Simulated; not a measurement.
# BeTe, r2SCAN: a self-consistent calculation at fixed positions

Program: an electronic-structure code (development build), plane waves with its own PAW datasets. The cell is a known structure type with other elements put in, then strained and with its atoms displaced. It was generated, and needn't be a real material.

## Input

Lengths are in Å, energies in eV and positions fractional. Keys for the starting density, mixing and convergence are left out.

```yaml
crystal:
  lattice:
    - [-0.014019, 2.777141, 2.705736]
    - [2.715565, 0.012609, 2.679107]
    - [2.69024, 2.725188, 0.037934]
  atoms:
    - { symbol: Be, position: [0.00413, 0.00409, 0.015631] }
    - { symbol: Te, position: [0.245828, 0.256411, 0.250563] }
kpoints:
  mp_grid: { grid: [6, 6, 6], shift: [0.5, 0.0, 0.5] }
magnetization:
  spin_polarized: false
scf:
  occupations: { method: fermi_dirac }
  lower_state_search: "off"
hamiltonian:
  pseudopotentials: { kind: paw }
  xc: r2scan
basis:
  ecutwfc: 500
```

## Result

- Free energy: -7088.9081 eV per cell, -3544.4540 eV per atom (its zero depends on the PAW datasets)
- Energy extrapolated to zero smearing: -7088.9081 eV per cell
- Valence electrons: 18
- k-points at the start of the run: 108
- Spin: not polarised

Electrons near each atom are the smooth valence density's integral over a sphere (radii in Å: Be 1.31, Te 1.40). The spheres may overlap, only waves up to 11 Å⁻¹ are summed, and the values aren't ionic charges.

| Atom | Electrons |
|---|---|
| Be 1 | 2.21 |
| Te 2 | 14.42 |

Long-wave Fourier components of the smooth valence density, as its integral over the cell times exp(-iG·r), in electrons:

| h k l | d, Å | Re | Im |
|---|---|---|---|
| 1 0 0 | 3.163 | 0.93 | -9.89 |
| 1 1 1 | 3.142 | 0.83 | 9.72 |
| 0 1 0 | 3.122 | 0.26 | -9.77 |
| 0 0 1 | 3.084 | 0.59 | -9.71 |
| 1 0 1 | 2.744 | -8.25 | -0.25 |
| 0 1 1 | 2.710 | -8.15 | 0.33 |
| 1 1 0 | 2.673 | -8.06 | 0.09 |
| 1 -1 0 | 1.942 | 5.73 | 0.37 |
| 2 1 1 | 1.938 | 5.72 | 0.04 |
| 1 1 2 | 1.914 | 5.60 | -0.12 |
| 1 2 1 | 1.907 | 5.55 | -0.32 |
| 1 0 -1 | 1.899 | 5.56 | 0.16 |
| 0 1 -1 | 1.892 | 5.51 | -0.20 |
| 2 0 1 | 1.666 | -0.34 | 4.49 |

This state isn't known to be the ground state.
